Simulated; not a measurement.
# Cl6K2Ti, PBE: a self-consistent calculation at fixed positions

Program: an electronic-structure code (development build), plane waves with its own PAW datasets. The cell is a slab in vacuum. It was generated, and needn't be a real material.

## Input

Lengths are in Å, energies in eV and positions fractional. Keys for the starting density, mixing and convergence are left out.

```yaml
crystal:
  lattice:
    - [6.857518, 0.0, 0.0]
    - [-3.442934, -5.891879, 0.0]
    - [0.0, 0.0, 21.470719]
  atoms:
    - { symbol: Cl, position: [0.888608, 0.10963, 0.46503431] }
    - { symbol: Cl, position: [0.519225, 0.953375, 0.59985721] }
    - { symbol: Cl, position: [0.525074, 0.487707, 0.60110039] }
    - { symbol: Cl, position: [0.898045, 0.654824, 0.47074333] }
    - { symbol: Cl, position: [0.354805, 0.12501, 0.45952994] }
    - { symbol: Cl, position: [0.042767, 0.474315, 0.604112] }
    - { symbol: K, position: [0.394683, 0.660175, 0.46222177] }
    - { symbol: K, position: [0.051615, 0.995988, 0.60342046] }
    - { symbol: Ti, position: [0.061185, 0.980181, 0.395888] }
kpoints:
  mp_grid: { grid: [3, 3, 1], shift: [0.5, 0.0, 0.0] }
magnetization:
  spin_polarized: false
scf:
  occupations: { method: fermi_dirac }
  lower_state_search: "off"
hamiltonian:
  pseudopotentials: { kind: paw }
  xc: pbe
efield:
  axis: 3
  dipole_correction: true
basis:
  ecutwfc: 420
```

## Result

- Free energy: -12059.5904 eV per cell, -1339.9545 eV per atom (its zero depends on the PAW datasets)
- Energy extrapolated to zero smearing: -12059.3538 eV per cell
- Valence electrons: 72
- k-points at the start of the run: 5
- Spin: not polarised

Electrons near each atom are the smooth valence density's integral over a sphere (radii in Å: Cl 1.28, K 1.40, Ti 1.40). The spheres may overlap, only waves up to 11 Å⁻¹ are summed, and the values aren't ionic charges.

| Atom | Electrons |
|---|---|
| Cl 1 | 6.19 |
| Cl 2 | 6.01 |
| Cl 3 | 6.01 |
| Cl 4 | 6.14 |
| Cl 5 | 6.22 |
| Cl 6 | 6.00 |
| K 7 | 7.79 |
| K 8 | 7.78 |
| Ti 9 | 10.83 |

Long-wave Fourier components of the smooth valence density, as its integral over the cell times exp(-iG·r), in electrons:

| h k l | d, Å | Re | Im |
|---|---|---|---|
| 0 0 1 | 21.471 | -61.9 | 4.16 |
| 0 0 2 | 10.735 | 36.6 | -4.29 |
| 0 0 3 | 7.157 | -7.57 | -1.31 |
| 1 -1 0 | 5.933 | 11.9 | -2.66 |
| 1 0 0 | 5.921 | 10.1 | -7.77 |
| 0 1 0 | 5.892 | 12.6 | 4.82 |
| 1 -1 1 | 5.719 | -12.8 | -2.68 |
| 1 -1 -1 | 5.719 | -6.42 | 6.38 |
| 1 0 1 | 5.708 | -9.50 | 1.77 |
| 1 0 -1 | 5.708 | -6.30 | 10.9 |
| 0 1 1 | 5.682 | -9.29 | -10.4 |
| 0 1 -1 | 5.682 | -11.1 | 1.47 |
| 0 0 4 | 5.368 | -13.7 | 10.8 |
| 1 -1 2 | 5.193 | 8.59 | 7.12 |

This state isn't known to be the ground state.
